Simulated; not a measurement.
# TeI2Bi2, PBE: a self-consistent calculation at fixed positions

Program: an electronic-structure code (development build), plane waves with its own PAW datasets. The cell is a crystal's, with a point defect. It was generated, and needn't be a real material.

## Input

Lengths are in Å, energies in eV and positions fractional. Keys for the starting density, mixing and convergence are left out.

```yaml
crystal:
  lattice:
    - [6.717054, 3.875263, -0.000254]
    - [-2.239412, 3.875946, -0.000898]
    - [0.000506, -0.001338, 7.039383]
  atoms:
    - { symbol: Te, position: [0.84042, 0.544065, 0.402004] }
    - { symbol: I, position: [0.142372, 0.495855, 0.743449] }
    - { symbol: I, position: [0.669234, 0.01167, 0.791414] }
    - { symbol: Bi, position: [0.970174, 0.023046, 0.009285] }
    - { symbol: Bi, position: [0.519115, 0.46355, 0.051296] }
kpoints:
  mp_grid: { grid: [3, 4, 3], shift: [0.5, 0.5, 0.0] }
magnetization:
  spin_polarized: true
scf:
  occupations: { method: fermi_dirac }
hamiltonian:
  pseudopotentials: { kind: paw }
  xc: pbe
basis:
  ecutwfc: 420
```

## Result

- Free energy: -46796.9761 eV per cell, -9359.3952 eV per atom (its zero depends on the PAW datasets)
- Energy extrapolated to zero smearing: -46796.9086 eV per cell
- Valence electrons: 80
- k-points at the start of the run: 18
- Spin: collinear, with every site's spin moment under 0.01 μB

Electrons near each atom are the smooth valence density's integral over a sphere (radii in Å: Te 1.40, I 1.40, Bi 1.40). The spheres may overlap, only waves up to 11 Å⁻¹ are summed, and the values aren't ionic charges.

| Atom | Electrons |
|---|---|
| Te 1 | 13.89 |
| I 2 | 15.03 |
| I 3 | 15.08 |
| Bi 4 | 12.62 |
| Bi 5 | 12.66 |

Long-wave Fourier components of the smooth valence density, as its integral over the cell times exp(-iG·r), in electrons:

| h k l | d, Å | Re | Im |
|---|---|---|---|
| 1 0 0 | 7.755 | 9.85 | 17.8 |
| 0 0 1 | 7.039 | 16.8 | 16.6 |
| 1 0 -1 | 5.212 | -13.6 | -3.09 |
| 1 0 1 | 5.212 | -1.35 | -0.82 |
| 0 1 0 | 4.476 | -11.8 | -2.01 |
| 1 -1 0 | 3.878 | 1.24 | 8.79 |
| 2 0 0 | 3.877 | 4.85 | -10.7 |
| 1 1 0 | 3.876 | -1.89 | 14.2 |
| 0 1 -1 | 3.778 | 10.7 | -14.2 |
| 0 1 1 | 3.777 | 14.9 | 1.98 |
| 0 0 2 | 3.520 | -1.41 | 8.38 |
| 1 -1 1 | 3.397 | -7.09 | -3.92 |
| 2 0 -1 | 3.396 | -6.50 | 0.41 |
| 2 0 1 | 3.396 | 43.5 | -17.2 |

This state isn't known to be the ground state.
